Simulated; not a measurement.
# AuCrS2H4Hf2, a composed functional +U: a self-consistent calculation at fixed positions

Program: an electronic-structure code (development build), plane waves with its own PAW datasets. The cell is a stack of two films. It was generated, and needn't be a real material.

## Input

Lengths are in Å, energies in eV and positions fractional. Keys for the starting density, mixing and convergence are left out.

```yaml
crystal:
  lattice:
    - [3.383098, 0.006193, -0.005344]
    - [1.587732, -2.946305, -0.010762]
    - [-0.021207, 0.037115, 13.33657]
  atoms:
    - { symbol: Au, position: [0.140381, 0.932891, 0.48073] }
    - { symbol: Cr, position: [0.774452, 0.539175, 0.191923] }
    - { symbol: S, position: [0.456306, 0.182923, 0.090455] }
    - { symbol: S, position: [0.170638, 0.84328, 0.26407] }
    - { symbol: H, position: [0.742565, 0.472026, 0.705228] }
    - { symbol: H, position: [0.378604, 0.08787, 0.915299] }
    - { symbol: H, position: [0.458491, 0.202173, 0.626296] }
    - { symbol: H, position: [0.040774, 0.807552, 0.810678] }
    - { symbol: Hf, position: [0.083107, 0.810894, 0.677095] }
    - { symbol: Hf, position: [0.677676, 0.454086, 0.856912] }
kpoints:
  mp_grid: { grid: [6, 6, 2], shift: [0.0, 0.5, 0.5] }
magnetization:
  spin_polarized: true
scf:
  occupations: { method: gaussian, width: 0.1225 }
hamiltonian:
  pseudopotentials: { kind: paw }
  xc: { exchange: b88, correlation: vwn5 }
  hubbard:
    projectors: all-electron-ortho-atomic
    sites: [{ species: Cr, l: d, u_eff: 6.18 }]
basis:
  ecutwfc: 420
```

## Result

- Free energy: -50285.2115 eV per cell, -5028.5212 eV per atom (its zero depends on the PAW datasets)
- Energy extrapolated to zero smearing: -50285.1943 eV per cell
- Valence electrons: 101
- k-points at the start of the run: 36
- Spin: collinear
- Total spin moment of the cell: about 2.7 μB

Electrons near each atom are the smooth valence density's integral over a sphere (radii in Å: Au 1.40, Cr 1.40, S 1.32, H 0.66, Hf 1.40). The spheres may overlap, only waves up to 11 Å⁻¹ are summed, and the values aren't ionic charges. The spin moments are the program's own, from other spheres that don't overlap.

| Atom | Electrons | Spin moment, μB |
|---|---|---|
| Au 1 | 17.70 | 0.00 |
| Cr 2 | 14.07 | 2.67 |
| S 3 | 5.47 | -0.25 |
| S 4 | 5.78 | -0.19 |
| H 5 | 0.80 | 0.00 |
| H 6 | 0.72 | 0.00 |
| H 7 | 0.74 | 0.00 |
| H 8 | 0.83 | 0.00 |
| Hf 9 | 24.27 | 0.00 |
| Hf 10 | 24.03 | 0.01 |

Eigenvalues of the Hubbard occupation matrices (spin up; spin down):

- Cr 2 3d: 0.57 0.57 0.97 0.97 0.98; 0.06 0.07 0.07 0.26 0.29

Long-wave Fourier components of the smooth valence density, as its integral over the cell times exp(-iG·r), in electrons:

| h k l | d, Å | Re | Im |
|---|---|---|---|
| 0 0 1 | 13.336 | -4.34 | 21.7 |
| 0 0 2 | 6.668 | -16.4 | -3.86 |
| 0 0 3 | 4.446 | -21.7 | 5.08 |
| 0 0 4 | 3.334 | -8.78 | 22.5 |
| 1 0 0 | 2.981 | 14.4 | 3.84 |
| 0 1 0 | 2.949 | -5.53 | 17.3 |
| 1 0 -1 | 2.909 | -20.2 | 19.2 |
| 1 0 1 | 2.909 | -19.3 | 29.4 |
| 1 1 0 | 2.887 | 31.8 | -13.3 |
| 0 1 -1 | 2.883 | -18.3 | -13.6 |
| 0 1 1 | 2.876 | -31.4 | -17.1 |
| 1 1 -1 | 2.825 | -4.23 | -29.9 |
| 1 1 1 | 2.819 | -19.2 | 12.2 |
| 1 0 -2 | 2.722 | 8.42 | 2.76 |

This state isn't known to be the ground state.
